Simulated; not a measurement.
# Bi2O6K2, a composed functional: a self-consistent calculation at fixed positions

Program: an electronic-structure code (development build), plane waves with its own PAW datasets. The cell is a known structure type with other elements put in, at an estimated volume. It was generated, and needn't be a real material.

## Input

Lengths are in Å, energies in eV and positions fractional. Keys for the starting density, mixing and convergence are left out.

```yaml
crystal:
  lattice:
    - [3.000971, 5.197828, 0.0]
    - [-3.000971, 5.197828, 0.0]
    - [0.0, -3.465218, 5.745864]
  atoms:
    - { symbol: Bi, position: [0.3428, 0.3428, 0.0284] }
    - { symbol: Bi, position: [0.6572, 0.6572, 0.9716] }
    - { symbol: O, position: [0.5368, 0.943, 0.7767] }
    - { symbol: O, position: [0.2969, 0.5368, 0.7767] }
    - { symbol: O, position: [0.943, 0.2969, 0.7767] }
    - { symbol: O, position: [0.4632, 0.057, 0.2233] }
    - { symbol: O, position: [0.7031, 0.4632, 0.2233] }
    - { symbol: O, position: [0.057, 0.7031, 0.2233] }
    - { symbol: K, position: [0.1446, 0.1446, 0.4338] }
    - { symbol: K, position: [0.8554, 0.8554, 0.5662] }
kpoints:
  mp_grid: { grid: [2, 2, 2], shift: [0, 0, 0] }
magnetization:
  spin_polarized: false
scf:
  occupations: { method: fermi_dirac }
hamiltonian:
  pseudopotentials: { kind: paw }
  xc: { preset: r2scan0, exx: 0.23 }
basis:
  ecutwfc: 500
```

## Result

The hybrid ran on the mesh above. Its free energy and density were then corrected to a 4×4×3 mesh, by adding the change that an r2SCAN run showed between the two meshes.

- Free energy: -31305.1248 eV per cell, -3130.5125 eV per atom (its zero depends on the PAW datasets)
- Valence electrons: 84
- k-points at the start of the run: 4
- Spin: not polarised

Electrons near each atom are the smooth valence density's integral over a sphere (radii in Å: Bi 1.40, O 0.95, K 1.40). The spheres may overlap, only waves up to 11 Å⁻¹ are summed, and the values aren't ionic charges.

| Atom | Electrons |
|---|---|
| Bi 1 | 12.57 |
| Bi 2 | 12.57 |
| O 3 | 5.55 |
| O 4 | 5.55 |
| O 5 | 5.55 |
| O 6 | 5.55 |
| O 7 | 5.55 |
| O 8 | 5.55 |
| K 9 | 7.91 |
| K 10 | 7.91 |

Long-wave Fourier components of the smooth valence density, as the integral over the cell of the density times exp(-iG·r), in electrons:

| h k l | d, Å | Re | Im |
|---|---|---|---|
| 0 0 1 | 5.746 | 15.6 | 0.00 |
| 1 0 0 | 4.976 | -7.28 | 0.00 |
| 0 1 0 | 4.976 | -7.28 | 0.00 |
| 1 1 -1 | 4.976 | -7.28 | 0.00 |
| 0 1 -1 | 4.451 | -16.1 | 0.00 |
| 1 0 -1 | 4.451 | -16.1 | 0.00 |
| 1 1 0 | 4.451 | -16.1 | 0.00 |
| 1 0 1 | 3.317 | -18.4 | 0.00 |
| 0 1 1 | 3.317 | -18.4 | 0.00 |
| 1 1 -2 | 3.317 | -18.4 | 0.00 |
| 1 -1 0 | 3.001 | 13.2 | 0.00 |
| 2 1 -1 | 3.001 | 13.2 | 0.00 |
| 1 2 -1 | 3.001 | 13.2 | 0.00 |
| 0 1 -2 | 2.873 | -3.37 | 0.00 |

This state isn't known to be the ground state.
